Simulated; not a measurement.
# Se8Zn2Nd2, PBE: a self-consistent calculation at fixed positions

Program: an electronic-structure code (development build), plane waves with its own PAW datasets. The cell is a known structure type with other elements put in, then strained and with its atoms displaced. It was generated, and needn't be a real material.

## Input

Lengths are in Å, energies in eV and positions fractional. Keys for the starting density, mixing and convergence are left out.

```yaml
crystal:
  lattice:
    - [0.02632, 6.488591, 0.040832]
    - [6.408136, 0.02632, 0.023606]
    - [3.191973, 3.213772, -7.047636]
  atoms:
    - { symbol: Se, position: [0.224088, 0.305979, 0.856324] }
    - { symbol: Se, position: [0.096781, 0.189149, 0.33129] }
    - { symbol: Se, position: [0.940202, 0.846552, 0.840754] }
    - { symbol: Se, position: [0.628463, 0.507101, 0.324964] }
    - { symbol: Se, position: [0.509544, 0.902662, 0.667321] }
    - { symbol: Se, position: [0.685878, 0.059476, 0.169727] }
    - { symbol: Se, position: [0.800648, 0.407992, 0.657542] }
    - { symbol: Se, position: [0.151457, 0.752311, 0.177659] }
    - { symbol: Zn, position: [0.998856, 0.015648, 0.006782] }
    - { symbol: Zn, position: [0.779469, 0.229951, 0.476322] }
    - { symbol: Nd, position: [0.503318, 0.488482, 0.010794] }
    - { symbol: Nd, position: [0.219205, 0.760698, 0.491425] }
kpoints:
  mp_grid: { grid: [3, 3, 3], shift: [0.5, 0.0, 0.0] }
magnetization:
  spin_polarized: false
scf:
  occupations: { method: fermi_dirac }
  lower_state_search: "off"
hamiltonian:
  pseudopotentials: { kind: paw }
  xc: pbe
basis:
  ecutwfc: 420
```

## Result

- Free energy: -65054.0170 eV per cell, -5421.1681 eV per atom (its zero depends on the PAW datasets)
- Energy extrapolated to zero smearing: -65053.4579 eV per cell
- Valence electrons: 180
- k-points at the start of the run: 14
- Spin: not polarised

Electrons near each atom are the smooth valence density's integral over a sphere (radii in Å: Se 1.40, Zn 1.40, Nd 1.40). The spheres may overlap, only waves up to 11 Å⁻¹ are summed, and the values aren't ionic charges.

| Atom | Electrons |
|---|---|
| Se 1 | 15.18 |
| Se 2 | 15.31 |
| Se 3 | 15.00 |
| Se 4 | 14.99 |
| Se 5 | 14.92 |
| Se 6 | 15.16 |
| Se 7 | 14.98 |
| Se 8 | 15.02 |
| Zn 9 | 12.67 |
| Zn 10 | 12.25 |
| Nd 11 | 11.43 |
| Nd 12 | 11.46 |

Long-wave Fourier components of the smooth valence density, as its integral over the cell times exp(-iG·r), in electrons:

| h k l | d, Å | Re | Im |
|---|---|---|---|
| 0 0 1 | 7.079 | 1.49 | -6.59 |
| 1 0 0 | 5.926 | 14.1 | 9.23 |
| 1 0 1 | 5.871 | 7.26 | -12.3 |
| 0 1 0 | 5.854 | 9.31 | -6.34 |
| 0 1 1 | 5.822 | 6.36 | 5.32 |
| 1 1 1 | 4.578 | 1.64 | 6.22 |
| 1 -1 0 | 4.541 | 3.26 | -0.40 |
| 1 1 0 | 3.869 | 34.1 | -6.03 |
| 1 0 -1 | 3.839 | 10.0 | -12.3 |
| 1 -1 -1 | 3.828 | 38.7 | 0.66 |
| 1 1 2 | 3.820 | 35.1 | -1.44 |
| 1 -1 1 | 3.816 | 39.6 | 2.64 |
| 0 1 -1 | 3.813 | 13.5 | 7.05 |
| 1 0 2 | 3.794 | 19.6 | 16.1 |

This state isn't known to be the ground state.
